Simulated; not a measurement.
# FeSc3C4, RPBE: a self-consistent calculation at fixed positions

Program: an electronic-structure code (development build), plane waves with its own PAW datasets. The cell is disordered. It was generated, and needn't be a real material.

## Input

Lengths are in Å, energies in eV and positions fractional. Keys for the starting density, mixing and convergence are left out.

```yaml
crystal:
  lattice:
    - [4.382023, 0.176081, 0.362938]
    - [-0.109754, 5.452409, 0.871819]
    - [0.023506, -0.517616, 3.847272]
  atoms:
    - { symbol: Fe, position: [0.300754, 0.959867, 0.436185] }
    - { symbol: Sc, position: [0.983565, 0.42476, 0.240505] }
    - { symbol: Sc, position: [0.512069, 0.228451, 0.911982] }
    - { symbol: Sc, position: [0.744552, 0.736098, 0.753606] }
    - { symbol: C, position: [0.942946, 0.016232, 0.064521] }
    - { symbol: C, position: [0.732136, 0.074487, 0.428477] }
    - { symbol: C, position: [0.99829, 0.180639, 0.700883] }
    - { symbol: C, position: [0.335449, 0.598952, 0.527203] }
kpoints:
  mp_grid: { grid: [4, 3, 5], shift: [0.5, 0.5, 0.5] }
magnetization:
  spin_polarized: false
scf:
  occupations: { method: fermi_dirac, width: 0.0106 }
  lower_state_search: "off"
hamiltonian:
  pseudopotentials: { kind: paw }
  xc: rpbe
basis:
  ecutwfc: 420
```

## Result

- Free energy: -11910.1405 eV per cell, -1488.7676 eV per atom (its zero depends on the PAW datasets)
- Energy extrapolated to zero smearing: -11910.1384 eV per cell
- Valence electrons: 65
- k-points at the start of the run: 30
- Spin: not polarised

Electrons near each atom are the smooth valence density's integral over a sphere (radii in Å: Fe 1.40, Sc 1.40, C 1.06). The spheres may overlap, only waves up to 11 Å⁻¹ are summed, and the values aren't ionic charges.

| Atom | Electrons |
|---|---|
| Fe 1 | 16.29 |
| Sc 2 | 10.01 |
| Sc 3 | 10.07 |
| Sc 4 | 9.98 |
| C 5 | 3.95 |
| C 6 | 4.00 |
| C 7 | 3.95 |
| C 8 | 3.59 |

Long-wave Fourier components of the smooth valence density, as its integral over the cell times exp(-iG·r), in electrons:

| h k l | d, Å | Re | Im |
|---|---|---|---|
| 0 1 0 | 5.519 | 11.3 | -3.46 |
| 1 0 0 | 4.383 | -0.67 | -1.76 |
| 0 0 1 | 3.868 | -8.60 | -0.06 |
| 1 1 0 | 3.485 | -7.16 | -8.10 |
| 1 -1 0 | 3.382 | -5.95 | -6.54 |
| 0 1 1 | 3.201 | -11.9 | -8.28 |
| 0 1 -1 | 3.135 | -4.21 | -8.25 |
| 1 0 1 | 3.025 | -7.59 | 4.10 |
| 1 0 -1 | 2.789 | 9.28 | 17.6 |
| 0 2 0 | 2.759 | 4.08 | 1.86 |
| 1 1 1 | 2.697 | -7.78 | 12.3 |
| 1 -1 1 | 2.611 | 7.33 | 13.2 |
| 1 1 -1 | 2.493 | 5.92 | 13.0 |
| 1 -1 -1 | 2.486 | 5.55 | -11.9 |

This state isn't known to be the ground state.
